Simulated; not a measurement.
# S6Ba2Ag2Er2, LDA: a self-consistent calculation at fixed positions

Program: an electronic-structure code (development build), plane waves with its own PAW datasets. The cell matches entry 1509220 of the Crystallography Open Database, at 0.991 times its volume per atom.

## Input

Lengths are in Å, energies in eV and positions fractional. Keys for the starting density, mixing and convergence are left out.

```yaml
crystal:
  lattice:
    - [0.0, 4.002427, 0.0]
    - [8.645004, -2.001214, 0.0]
    - [1.941756, 0.0, -8.259279]
  atoms:
    - { symbol: S, position: [0.5, 0.0, 0.5] }
    - { symbol: S, position: [0.6764, 0.3528, 0.6986] }
    - { symbol: S, position: [0.3236, 0.6472, 0.3014] }
    - { symbol: S, position: [0.0, 0.0, 0.0] }
    - { symbol: S, position: [0.3263, 0.6526, 0.8683] }
    - { symbol: S, position: [0.6737, 0.3474, 0.1317] }
    - { symbol: Ba, position: [0.136, 0.272, 0.4315] }
    - { symbol: Ba, position: [0.864, 0.728, 0.5685] }
    - { symbol: Ag, position: [0.5138, 0.0276, 0.7911] }
    - { symbol: Ag, position: [0.4862, 0.9724, 0.2089] }
    - { symbol: Er, position: [0.1638, 0.3276, 0.9195] }
    - { symbol: Er, position: [0.8362, 0.6724, 0.0805] }
kpoints:
  mp_grid: { grid: [5, 2, 2], shift: [0.5, 0.0, 0.0] }
magnetization:
  spin_polarized: false
scf:
  occupations: { method: gaussian, width: 0.0761 }
  lower_state_search: "off"
hamiltonian:
  pseudopotentials: { kind: paw }
  xc: lda
basis:
  ecutwfc: 420
```

## Result

- Free energy: -55434.3833 eV per cell, -4619.5319 eV per atom (its zero depends on the PAW datasets)
- Energy extrapolated to zero smearing: -55434.2822 eV per cell
- Valence electrons: 138
- k-points at the start of the run: 12
- Spin: not polarised

Electrons near each atom are the smooth valence density's integral over a sphere (radii in Å: S 1.32, Ba 1.40, Ag 1.40, Er 1.40). The spheres may overlap, only waves up to 11 Å⁻¹ are summed, and the values aren't ionic charges.

| Atom | Electrons |
|---|---|
| S 1 | 5.37 |
| S 2 | 5.32 |
| S 3 | 5.32 |
| S 4 | 5.31 |
| S 5 | 5.34 |
| S 6 | 5.34 |
| Ba 7 | 7.38 |
| Ba 8 | 7.38 |
| Ag 9 | 17.98 |
| Ag 10 | 17.98 |
| Er 11 | 20.03 |
| Er 12 | 20.03 |

Long-wave Fourier components of the smooth valence density, as its integral over the cell times exp(-iG·r), in electrons:

| h k l | d, Å | Re | Im |
|---|---|---|---|
| 0 1 0 | 8.416 | 11.7 | 0.00 |
| 0 0 1 | 8.259 | 33.5 | 0.00 |
| 0 1 1 | 6.713 | 10.2 | 0.00 |
| 0 1 -1 | 5.318 | -24.8 | 0.00 |
| 0 2 0 | 4.208 | 1.72 | 0.00 |
| 0 2 1 | 4.153 | -5.71 | 0.00 |
| 0 0 2 | 4.130 | -0.07 | 0.00 |
| 0 1 2 | 4.097 | 2.84 | 0.00 |
| 1 -1 0 | 3.894 | -12.3 | 0.00 |
| 1 0 0 | 3.894 | -12.3 | 0.00 |
| 1 0 1 | 3.596 | 14.3 | 0.00 |
| 1 -1 -1 | 3.596 | 14.3 | 0.00 |
| 1 -1 1 | 3.452 | 0.71 | 0.00 |
| 1 0 -1 | 3.452 | 0.71 | 0.00 |

This state isn't known to be the ground state.
